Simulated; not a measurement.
# Cu3FS4, PBE +U with spin-orbit coupling: a self-consistent calculation at fixed positions

Program: an electronic-structure code (development build), plane waves with its own PAW datasets. The cell is a known structure type with other elements put in, then strained and with its atoms displaced. It was generated, and needn't be a real material.

## Input

Lengths are in Å, energies in eV and positions fractional. Keys for the starting density, mixing and convergence are left out.

```yaml
crystal:
  lattice:
    - [5.555573, -0.353499, -0.04244]
    - [-0.353499, 5.262516, -0.027868]
    - [-0.04244, -0.027868, 5.669157]
  atoms:
    - { symbol: Cu, position: [0.50113, 0.988294, 0.006117], spin: 1, spin_axis: [0.55901, -0.42321, -0.71302] }
    - { symbol: Cu, position: [0.975518, 0.512947, 0.003917], spin: 1, spin_axis: [0.85995, 0.50614, 0.06568] }
    - { symbol: Cu, position: [0.004704, 0.996946, 0.505104], spin: 1, spin_axis: [0.86938, 0.4223, 0.25658] }
    - { symbol: F, position: [0.997846, 0.980837, 0.008631] }
    - { symbol: S, position: [0.227286, 0.233317, 0.24702] }
    - { symbol: S, position: [0.244077, 0.777907, 0.758791] }
    - { symbol: S, position: [0.783109, 0.781892, 0.264695] }
    - { symbol: S, position: [0.764937, 0.242195, 0.771419] }
kpoints:
  mp_grid: { grid: [3, 4, 3], shift: [0.0, 0.5, 0.5] }
magnetization:
  noncollinear: true
  spin_orbit: true
scf:
  occupations: { method: fermi_dirac }
hamiltonian:
  pseudopotentials: { kind: paw_fr }
  xc: pbe
  hubbard:
    projectors: all-electron-ortho-atomic
    sites: [{ species: Cu, l: d, u_eff: 4.03 }]
basis:
  ecutwfc: 420
```

## Result

- Free energy: -24286.3263 eV per cell, -3035.7908 eV per atom (its zero depends on the PAW datasets)
- Energy extrapolated to zero smearing: -24286.2073 eV per cell
- Valence electrons: 88
- k-points at the start of the run: 36
- Spin: spinor wavefunctions
- Total spin moment of the cell: about (0.5, 0.1, -0.1) μB

Electrons near each atom are the smooth valence density's integral over a sphere (radii in Å: Cu 1.40, F 0.96, S 1.32). The spheres may overlap, only waves up to 11 Å⁻¹ are summed, and the values aren't ionic charges. The spin moments are the program's own, under a smooth weight round each atom that overlaps its neighbours', so an atom can show some of a neighbour's spin and they needn't add up to the total.

| Atom | Electrons | Spin moment (x, y, z), μB |
|---|---|---|
| Cu 1 | 18.57 | 0.04, 0.01, -0.01 |
| Cu 2 | 18.61 | 0.04, 0.01, -0.01 |
| Cu 3 | 18.91 | 0.03, 0.01, -0.01 |
| F 4 | 6.60 | 0.04, 0.01, -0.01 |
| S 5 | 5.11 | -0.08, -0.02, 0.01 |
| S 6 | 5.20 | 0.13, 0.03, -0.03 |
| S 7 | 5.30 | -0.02, 0.00, 0.00 |
| S 8 | 5.21 | 0.22, 0.04, -0.04 |

Eigenvalues of the Hubbard occupation matrices (spin and orbital together):

- Cu 1 3d: 0.91 0.93 0.97 0.97 0.98 0.98 0.99 0.99 0.99 0.99
- Cu 2 3d: 0.92 0.94 0.96 0.97 0.97 0.97 0.99 0.99 0.99 0.99
- Cu 3 3d: 0.92 0.93 0.96 0.97 0.97 0.97 0.99 0.99 0.99 0.99

Long-wave Fourier components of the smooth valence density, as its integral over the cell times exp(-iG·r), in electrons:

| h k l | d, Å | Re | Im |
|---|---|---|---|
| 0 0 1 | 5.668 | 24.4 | -0.84 |
| 1 0 0 | 5.519 | 25.8 | 2.28 |
| 0 1 0 | 5.229 | 25.9 | 3.58 |
| 1 -1 0 | 4.070 | -9.77 | -4.05 |
| 1 0 -1 | 3.987 | -10.5 | 3.44 |
| 1 0 1 | 3.923 | -10.3 | 2.63 |
| 0 1 -1 | 3.866 | -10.2 | 2.52 |
| 0 1 1 | 3.821 | -10.1 | 1.86 |
| 1 1 0 | 3.571 | -9.46 | -1.66 |
| 1 -1 -1 | 3.311 | -40.4 | 8.43 |
| 1 -1 1 | 3.302 | -39.8 | -12.6 |
| 1 1 -1 | 3.047 | -38.7 | -12.5 |
| 1 1 1 | 2.996 | -36.7 | 9.56 |
| 0 0 2 | 2.834 | 38.6 | -1.89 |

This state isn't known to be the ground state.
